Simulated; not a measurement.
# ZnCuF3, PBE: a self-consistent calculation at fixed positions

Program: an electronic-structure code (development build), plane waves with its own PAW datasets. The cell is a known structure type with other elements put in, then strained and with its atoms displaced. It was generated, and needn't be a real material.

## Input

Lengths are in Å, energies in eV and positions fractional. Keys for the starting density, mixing and convergence are left out.

```yaml
crystal:
  lattice:
    - [3.805661, 0.051217, 0.036172]
    - [0.051217, 3.831817, 0.044441]
    - [0.036172, 0.044441, 3.884215]
  atoms:
    - { symbol: Zn, position: [0.516653, 0.447707, 0.48623] }
    - { symbol: Cu, position: [0.003909, 0.961838, 0.983898] }
    - { symbol: F, position: [0.529728, 0.546974, 0.9932] }
    - { symbol: F, position: [0.025773, 0.483011, 0.490688] }
    - { symbol: F, position: [0.538411, 0.035405, 0.514428] }
kpoints:
  mp_grid: { grid: [5, 5, 5], shift: [0.0, 0.0, 0.5] }
magnetization:
  spin_polarized: false
scf:
  occupations: { method: fermi_dirac, width: 0.0121 }
  lower_state_search: "off"
hamiltonian:
  pseudopotentials: { kind: paw }
  xc: pbe
basis:
  ecutwfc: 420
```

## Result

- Free energy: -12366.8106 eV per cell, -2473.3621 eV per atom (its zero depends on the PAW datasets)
- Energy extrapolated to zero smearing: -12366.8104 eV per cell
- Valence electrons: 52
- k-points at the start of the run: 63
- Spin: not polarised

Electrons near each atom are the smooth valence density's integral over a sphere (radii in Å: Zn 1.40, Cu 1.40, F 0.96). The spheres may overlap, only waves up to 11 Å⁻¹ are summed, and the values aren't ionic charges.

| Atom | Electrons |
|---|---|
| Zn 1 | 13.31 |
| Cu 2 | 17.83 |
| F 3 | 6.72 |
| F 4 | 6.76 |
| F 5 | 6.89 |

Long-wave Fourier components of the smooth valence density, as its integral over the cell times exp(-iG·r), in electrons:

| h k l | d, Å | Re | Im |
|---|---|---|---|
| 0 0 1 | 3.883 | 0.45 | 1.26 |
| 0 1 0 | 3.830 | 0.67 | 0.55 |
| 1 0 0 | 3.804 | 0.74 | 2.19 |
| 0 1 1 | 2.758 | 15.7 | 11.7 |
| 1 0 1 | 2.743 | 16.6 | 0.52 |
| 1 1 0 | 2.736 | 16.2 | 5.00 |
| 0 1 -1 | 2.696 | 16.6 | 6.48 |
| 1 0 -1 | 2.693 | 16.6 | -1.72 |
| 1 -1 0 | 2.664 | 15.5 | -4.92 |
| 1 1 1 | 2.268 | 17.7 | -2.55 |
| 1 1 -1 | 2.206 | 17.7 | -3.87 |
| 1 -1 -1 | 2.200 | 18.5 | -1.76 |
| 1 -1 1 | 2.194 | 18.6 | -0.37 |
| 0 0 2 | 1.942 | 28.8 | 3.45 |

This state isn't known to be the ground state.
